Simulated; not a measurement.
# Sn2O2Zn2, PBE: a self-consistent calculation at fixed positions

Program: an electronic-structure code (development build), plane waves with its own PAW datasets. The cell is a known structure type with other elements put in, then strained and with its atoms displaced. It was generated, and needn't be a real material.

## Input

Lengths are in Å, energies in eV and positions fractional. Keys for the starting density, mixing and convergence are left out.

```yaml
crystal:
  lattice:
    - [3.290435, 0.011215, -0.019293]
    - [0.011215, 3.331972, 0.040079]
    - [-0.039792, 0.082665, 7.026366]
  atoms:
    - { symbol: Sn, position: [0.017538, 0.519452, 0.14956] }
    - { symbol: Sn, position: [0.529116, 0.024423, 0.824935] }
    - { symbol: O, position: [0.039296, 0.996535, 0.982433] }
    - { symbol: O, position: [0.511117, 0.504817, 0.014726] }
    - { symbol: Zn, position: [0.977421, 0.493659, 0.63489] }
    - { symbol: Zn, position: [0.491076, 0.016754, 0.327485] }
kpoints:
  mp_grid: { grid: [6, 5, 3], shift: [0.5, 0.0, 0.0] }
magnetization:
  spin_polarized: false
scf:
  occupations: { method: fermi_dirac }
  lower_state_search: "off"
hamiltonian:
  pseudopotentials: { kind: paw }
  xc: pbe
total_charge: 1
basis:
  ecutwfc: 420
```

## Result

- Free energy: -19829.3083 eV per cell, -3304.8847 eV per atom (its zero depends on the PAW datasets)
- Energy extrapolated to zero smearing: -19829.2922 eV per cell
- Valence electrons: 63
- k-points at the start of the run: 45
- Spin: not polarised

Electrons near each atom are the smooth valence density's integral over a sphere (radii in Å: Sn 1.40, O 0.95, Zn 1.40). The spheres may overlap, only waves up to 11 Å⁻¹ are summed, and the values aren't ionic charges.

| Atom | Electrons |
|---|---|
| Sn 1 | 13.23 |
| Sn 2 | 12.80 |
| O 3 | 5.97 |
| O 4 | 5.99 |
| Zn 5 | 11.18 |
| Zn 6 | 11.22 |

Long-wave Fourier components of the smooth valence density, as its integral over the cell times exp(-iG·r), in electrons:

| h k l | d, Å | Re | Im |
|---|---|---|---|
| 0 0 1 | 7.024 | 11.7 | -0.35 |
| 0 0 2 | 3.512 | -5.18 | -2.69 |
| 0 1 0 | 3.331 | -0.09 | -1.33 |
| 1 0 0 | 3.290 | -0.11 | 0.56 |
| 0 1 1 | 3.038 | 1.92 | 1.88 |
| 1 0 -1 | 2.993 | 2.65 | -2.06 |
| 0 1 -1 | 2.982 | -0.87 | -0.02 |
| 1 0 1 | 2.966 | -3.78 | -0.30 |
| 0 1 2 | 2.446 | -3.16 | 27.7 |
| 1 0 -2 | 2.415 | 4.92 | 22.2 |
| 0 1 -2 | 2.389 | -6.89 | -25.1 |
| 1 0 2 | 2.387 | 4.81 | -24.0 |
| 1 1 0 | 2.349 | -19.2 | 1.44 |
| 0 0 3 | 2.341 | 8.08 | 2.02 |

This state isn't known to be the ground state.
